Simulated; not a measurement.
# Ge2Lu2Ag2, PBE: a self-consistent calculation at fixed positions

Program: an electronic-structure code (development build), plane waves with its own PAW datasets. The cell is a known structure type with other elements put in, then strained and with its atoms displaced. It was generated, and needn't be a real material.

## Input

Lengths are in Å, energies in eV and positions fractional. Keys for the starting density, mixing and convergence are left out.

```yaml
crystal:
  lattice:
    - [4.4006, 0.000947, 0.010682]
    - [-2.19948, 4.032204, -0.005263]
    - [0.016667, 0.000141, 6.885345]
  atoms:
    - { symbol: Ge, position: [0.338962, 0.677278, 0.271407] }
    - { symbol: Ge, position: [0.624368, 0.28378, 0.804639] }
    - { symbol: Lu, position: [0.041085, 0.104787, 5.9e-05] }
    - { symbol: Lu, position: [0.041762, 0.990966, 0.514423] }
    - { symbol: Ag, position: [0.331601, 0.639101, 0.640379] }
    - { symbol: Ag, position: [0.714629, 0.42605, 0.206295] }
kpoints:
  mp_grid: { grid: [5, 5, 3], shift: [0.0, 0.5, 0.0] }
magnetization:
  spin_polarized: false
scf:
  occupations: { method: gaussian, width: 0.2076 }
  lower_state_search: "off"
hamiltonian:
  pseudopotentials: { kind: paw }
  xc: pbe
basis:
  ecutwfc: 420
```

## Result

- Free energy: -53237.6713 eV per cell, -8872.9452 eV per atom (its zero depends on the PAW datasets)
- Energy extrapolated to zero smearing: -53237.6640 eV per cell
- Valence electrons: 116
- k-points at the start of the run: 38
- Spin: not polarised

Electrons near each atom are the smooth valence density's integral over a sphere (radii in Å: Ge 1.40, Lu 1.40, Ag 1.40). The spheres may overlap, only waves up to 11 Å⁻¹ are summed, and the values aren't ionic charges.

| Atom | Electrons |
|---|---|
| Ge 1 | 13.18 |
| Ge 2 | 13.07 |
| Lu 3 | 22.96 |
| Lu 4 | 22.93 |
| Ag 5 | 18.32 |
| Ag 6 | 18.32 |

Long-wave Fourier components of the smooth valence density, as the integral over the cell of the density times exp(-iG·r), in electrons:

| h k l | d, Å | Re | Im |
|---|---|---|---|
| 0 0 1 | 6.885 | -3.65 | -1.89 |
| 0 1 0 | 4.033 | 5.15 | -7.19 |
| 1 0 0 | 3.864 | 13.5 | -10.1 |
| 1 -1 0 | 3.862 | 15.9 | 1.02 |
| 0 1 1 | 3.480 | 3.18 | -16.4 |
| 0 1 -1 | 3.480 | -6.34 | -35.0 |
| 0 0 2 | 3.443 | 4.07 | -14.7 |
| 1 0 1 | 3.376 | 8.64 | 12.7 |
| 1 -1 1 | 3.375 | -4.58 | -1.82 |
| 1 0 -1 | 3.363 | -5.09 | 17.0 |
| 1 -1 -1 | 3.362 | 5.72 | -4.10 |
| 0 1 2 | 2.618 | 52.5 | 0.26 |
| 0 1 -2 | 2.618 | 33.7 | -14.4 |
| 1 0 2 | 2.576 | 35.7 | -14.3 |

This state isn't known to be the ground state.
